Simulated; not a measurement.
# SnLuAu, PBE: a self-consistent calculation at fixed positions

Program: an electronic-structure code (development build), plane waves with its own PAW datasets. The cell is a slab in vacuum. It was generated, and needn't be a real material.

## Input

Lengths are in Å, energies in eV and positions fractional. Keys for the starting density, mixing and convergence are left out.

```yaml
crystal:
  lattice:
    - [6.633457, 0.0, 0.0]
    - [-0.183309, 4.495369, 0.0]
    - [0.0, 0.0, 17.30719217]
  atoms:
    - { symbol: Sn, position: [0.25831, 0.252691, 0.5088747] }
    - { symbol: Lu, position: [0.750631, 0.274418, 0.4911253] }
    - { symbol: Au, position: [0.49981, 0.692748, 0.49734619] }
kpoints:
  mp_grid: { grid: [3, 4, 1], shift: [0.0, 0.0, 0.0] }
magnetization:
  spin_polarized: false
scf:
  occupations: { method: fermi_dirac, width: 0.0884 }
  lower_state_search: "off"
hamiltonian:
  pseudopotentials: { kind: paw }
  xc: pbe
efield:
  axis: 3
  dipole_correction: true
basis:
  ecutwfc: 420
```

## Result

- Free energy: -33903.9585 eV per cell, -11301.3195 eV per atom (its zero depends on the PAW datasets)
- Energy extrapolated to zero smearing: -33903.9033 eV per cell
- Valence electrons: 58
- k-points at the start of the run: 7
- Spin: not polarised

Electrons near each atom are the smooth valence density's integral over a sphere (radii in Å: Sn 1.40, Lu 1.40, Au 1.40). The spheres may overlap, only waves up to 11 Å⁻¹ are summed, and the values aren't ionic charges.

| Atom | Electrons |
|---|---|
| Sn 1 | 12.21 |
| Lu 2 | 22.72 |
| Au 3 | 17.96 |

Long-wave Fourier components of the smooth valence density, as its integral over the cell times exp(-iG·r), in electrons:

| h k l | d, Å | Re | Im |
|---|---|---|---|
| 0 0 1 | 17.307 | -56.9 | -0.90 |
| 0 0 2 | 8.654 | 54.0 | 1.76 |
| 1 0 0 | 6.628 | -17.8 | 10.1 |
| 1 0 1 | 6.190 | 19.4 | -9.82 |
| 1 0 -1 | 6.190 | 15.6 | -10.3 |
| 0 0 3 | 5.769 | -49.8 | -2.53 |
| 1 0 2 | 5.262 | -20.2 | 9.50 |
| 1 0 -2 | 5.262 | -13.0 | 10.5 |
| 0 1 0 | 4.495 | -8.63 | -16.4 |
| 1 0 3 | 4.351 | 20.4 | -9.11 |
| 1 0 -3 | 4.351 | 10.3 | -10.4 |
| 0 1 1 | 4.351 | 8.24 | 16.5 |
| 0 1 -1 | 4.351 | 8.79 | 16.0 |
| 0 0 4 | 4.327 | 44.9 | 3.19 |

This state isn't known to be the ground state.
